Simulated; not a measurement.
# Ir, r2SCAN: a self-consistent calculation at fixed positions

Program: an electronic-structure code (development build), plane waves with its own PAW datasets. The cell is a known structure type with other elements put in, then strained and with its atoms displaced. It was generated, and needn't be a real material.

## Input

Lengths are in Å, energies in eV and positions fractional. Keys for the starting density, mixing and convergence are left out.

```yaml
crystal:
  lattice:
    - [-0.012049, 1.929568, 1.935108]
    - [1.922798, -0.009668, 1.932727]
    - [1.927788, 1.932176, -0.014657]
  atoms:
    - { symbol: Ir, position: [0.999214, 0.006583, 0.019739] }
kpoints:
  mp_grid: { grid: [8, 8, 8], shift: [0.0, 0.0, 0.5] }
magnetization:
  spin_polarized: false
scf:
  occupations: { method: fermi_dirac }
  lower_state_search: "off"
hamiltonian:
  pseudopotentials: { kind: paw }
  xc: r2scan
basis:
  ecutwfc: 500
```

## Result

- Free energy: -11948.7214 eV per cell, -11948.7214 eV per atom (its zero depends on the PAW datasets)
- Energy extrapolated to zero smearing: -11948.7023 eV per cell
- Valence electrons: 17
- k-points at the start of the run: 256
- Spin: not polarised

Electrons near each atom are the smooth valence density's integral over a sphere (radii in Å: Ir 1.40). The spheres may overlap, only waves up to 11 Å⁻¹ are summed, and the values aren't ionic charges.

| Atom | Electrons |
|---|---|
| Ir 1 | 16.14 |

Long-wave Fourier components of the smooth valence density, as its integral over the cell times exp(-iG·r), in electrons:

| h k l | d, Å | Re | Im |
|---|---|---|---|
| 0 0 1 | 2.244 | 6.81 | -0.85 |
| 1 0 0 | 2.240 | 6.86 | 0.03 |
| 0 1 0 | 2.236 | 6.84 | -0.28 |
| 1 1 1 | 2.222 | 6.68 | -1.08 |
| 1 1 0 | 1.941 | 5.36 | -0.20 |
| 1 0 1 | 1.936 | 5.30 | -0.63 |
| 0 1 1 | 1.931 | 5.24 | -0.87 |
| 1 0 -1 | 1.375 | 2.16 | 0.28 |
| 0 1 -1 | 1.375 | 2.17 | 0.18 |
| 1 -1 0 | 1.370 | 2.15 | 0.10 |
| 2 1 1 | 1.366 | 2.11 | -0.33 |
| 1 1 2 | 1.365 | 2.04 | -0.59 |
| 1 2 1 | 1.363 | 2.07 | -0.42 |
| 1 1 -1 | 1.174 | 1.09 | 0.10 |

This state isn't known to be the ground state.
